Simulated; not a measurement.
# F6NaBiCs2, a composed functional: a self-consistent calculation at fixed positions

Program: an electronic-structure code (development build), plane waves with its own PAW datasets. The cell is a known structure type with other elements put in, at an estimated volume, with no exact symmetry. It was generated, and needn't be a real material.

## Input

Lengths are in Å, energies in eV and positions fractional. Keys for the starting density, mixing and convergence are left out.

```yaml
crystal:
  lattice:
    - [-0.01364764, 4.5380268, 4.55466478]
    - [4.55916701, -0.01371862, 4.55473576]
    - [4.54389491, 4.52282569, 0.00155246]
  atoms:
    - { symbol: F, position: [0.761678, 0.234391, 0.223602] }
    - { symbol: F, position: [0.216665, 0.747775, 0.256594] }
    - { symbol: F, position: [0.228377, 0.75955, 0.749207] }
    - { symbol: F, position: [0.749436, 0.238799, 0.779308] }
    - { symbol: F, position: [0.230756, 0.261568, 0.753173] }
    - { symbol: F, position: [0.774563, 0.760497, 0.231152] }
    - { symbol: Na, position: [0.511487, 0.509859, 0.505306] }
    - { symbol: Bi, position: [0.990342, 0.017681, 0.002075] }
    - { symbol: Cs, position: [0.261262, 0.239273, 0.238393] }
    - { symbol: Cs, position: [0.749447, 0.736724, 0.759201] }
kpoints:
  mp_grid: { grid: [4, 4, 4], shift: [0.0, 0.0, 0.0] }
magnetization:
  spin_polarized: false
scf:
  occupations: { method: fermi_dirac, width: 0.0401 }
  lower_state_search: "off"
hamiltonian:
  pseudopotentials: { kind: paw }
  xc: { exchange: { slater: 0.89, b88: 0.11 }, correlation: pbe }
basis:
  ecutwfc: 420
```

## Result

- Free energy: -29167.2739 eV per cell, -2916.7274 eV per atom (its zero depends on the PAW datasets)
- Energy extrapolated to zero smearing: -29167.2739 eV per cell
- Valence electrons: 84
- k-points at the start of the run: 36
- Spin: not polarised

Electrons near each atom are the smooth valence density's integral over a sphere (radii in Å: F 0.96, Na 1.40, Bi 1.40, Cs 1.40). The spheres may overlap, only waves up to 11 Å⁻¹ are summed, and the values aren't ionic charges.

| Atom | Electrons |
|---|---|
| F 1 | 6.71 |
| F 2 | 6.65 |
| F 3 | 6.64 |
| F 4 | 6.68 |
| F 5 | 6.65 |
| F 6 | 6.67 |
| Na 7 | 8.33 |
| Bi 8 | 13.02 |
| Cs 9 | 6.66 |
| Cs 10 | 6.66 |

Long-wave Fourier components of the smooth valence density, as its integral over the cell times exp(-iG·r), in electrons:

| h k l | d, Å | Re | Im |
|---|---|---|---|
| 0 1 0 | 5.265 | 4.92 | -0.65 |
| 1 0 0 | 5.265 | 7.81 | 1.27 |
| 1 1 1 | 5.244 | 7.03 | 0.73 |
| 0 0 1 | 5.241 | 7.38 | 0.24 |
| 0 1 1 | 4.558 | 20.6 | -5.41 |
| 1 1 0 | 4.554 | 20.4 | 1.63 |
| 1 0 1 | 4.537 | 20.5 | 1.98 |
| 1 -1 0 | 3.226 | 10.7 | 0.32 |
| 1 2 1 | 3.222 | 10.5 | -1.81 |
| 1 0 -1 | 3.221 | 10.8 | 3.88 |
| 2 1 1 | 3.215 | 11.0 | -0.64 |
| 0 1 -1 | 3.214 | 10.8 | -1.73 |
| 1 1 2 | 3.205 | 11.1 | -3.09 |
| 0 2 1 | 2.752 | -3.01 | -0.91 |

This state isn't known to be the ground state.
